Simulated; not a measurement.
# Tl3Se3AsCe2Si2O8, PBE: a self-consistent calculation at fixed positions

Program: an electronic-structure code (development build), plane waves with its own PAW datasets. The cell is a stack of two films. It was generated, and needn't be a real material.

## Input

Lengths are in Å, energies in eV and positions fractional. Keys for the starting density, mixing and convergence are left out.

```yaml
crystal:
  lattice:
    - [6.092976, -0.02328, 0.000204]
    - [-1.732716, 5.837865, 0.004897]
    - [0.000352, 0.008902, 10.459123]
  atoms:
    - { symbol: Tl, position: [0.802924, 0.360258, 0.376923] }
    - { symbol: Tl, position: [0.329308, 0.513877, 0.170715] }
    - { symbol: Tl, position: [0.947928, 0.90143, 0.167331] }
    - { symbol: Se, position: [0.445578, 0.028389, 0.079996] }
    - { symbol: Se, position: [0.59913, 0.781812, 0.40743] }
    - { symbol: Se, position: [0.20969, 0.165611, 0.412797] }
    - { symbol: As, position: [0.271798, 0.849653, 0.458266] }
    - { symbol: Ce, position: [0.060226, 0.579111, 0.909793] }
    - { symbol: Ce, position: [0.669424, 0.965966, 0.806014] }
    - { symbol: Si, position: [0.27406, 0.353896, 0.688067] }
    - { symbol: Si, position: [0.885342, 0.740163, 0.578223] }
    - { symbol: O, position: [0.343989, 0.926793, 0.945988] }
    - { symbol: O, position: [0.455298, 0.186085, 0.697699] }
    - { symbol: O, position: [0.704503, 0.283763, 0.948292] }
    - { symbol: O, position: [0.814568, 0.822614, 0.980451] }
    - { symbol: O, position: [0.387851, 0.598842, 0.764697] }
    - { symbol: O, position: [0.911198, 0.716098, 0.72834] }
    - { symbol: O, position: [0.026419, 0.24494, 0.766409] }
    - { symbol: O, position: [0.721961, 0.921214, 0.575077] }
kpoints:
  mp_grid: { grid: [3, 3, 2], shift: [0.5, 0.0, 0.5] }
magnetization:
  spin_polarized: false
scf:
  occupations: { method: fermi_dirac }
  lower_state_search: "off"
hamiltonian:
  pseudopotentials: { kind: paw }
  xc: pbe
basis:
  ecutwfc: 420
```

## Result

- Free energy: -74561.9069 eV per cell, -3924.3109 eV per atom (its zero depends on the PAW datasets)
- Energy extrapolated to zero smearing: -74561.7268 eV per cell
- Valence electrons: 182
- k-points at the start of the run: 9
- Spin: not polarised

Electrons near each atom are the smooth valence density's integral over a sphere (radii in Å: Tl 1.40, Se 1.40, As 1.40, Ce 1.40, Si 1.40, O 0.95). The spheres may overlap, only waves up to 11 Å⁻¹ are summed, and the values aren't ionic charges.

| Atom | Electrons |
|---|---|
| Tl 1 | 11.17 |
| Tl 2 | 11.22 |
| Tl 3 | 11.32 |
| Se 4 | 15.89 |
| Se 5 | 15.25 |
| Se 6 | 15.19 |
| As 7 | 14.48 |
| Ce 8 | 9.27 |
| Ce 9 | 9.29 |
| Si 10 | 5.38 |
| Si 11 | 5.14 |
| O 12 | 5.93 |
| O 13 | 5.67 |
| O 14 | 5.50 |
| O 15 | 5.61 |
| O 16 | 5.76 |
| O 17 | 5.82 |
| O 18 | 5.75 |
| O 19 | 5.77 |

Long-wave Fourier components of the smooth valence density, as its integral over the cell times exp(-iG·r), in electrons:

| h k l | d, Å | Re | Im |
|---|---|---|---|
| 0 0 1 | 10.459 | -4.63 | -5.98 |
| 1 0 0 | 5.835 | -11.9 | -7.14 |
| 0 1 0 | 5.831 | 29.9 | 18.0 |
| 0 0 2 | 5.230 | 13.2 | 22.9 |
| 0 1 1 | 5.097 | -0.61 | -6.21 |
| 1 0 1 | 5.096 | -9.99 | 8.15 |
| 1 0 -1 | 5.094 | 10.6 | -0.93 |
| 0 1 -1 | 5.089 | -2.76 | 3.37 |
| 1 -1 0 | 4.889 | -5.41 | 4.62 |
| 1 -1 -1 | 4.430 | -11.4 | 3.34 |
| 1 -1 1 | 4.427 | -19.7 | -12.9 |
| 0 1 2 | 3.897 | 22.9 | 4.20 |
| 1 0 2 | 3.895 | -13.9 | 0.71 |
| 1 0 -2 | 3.893 | -4.97 | -9.65 |

This state isn't known to be the ground state.
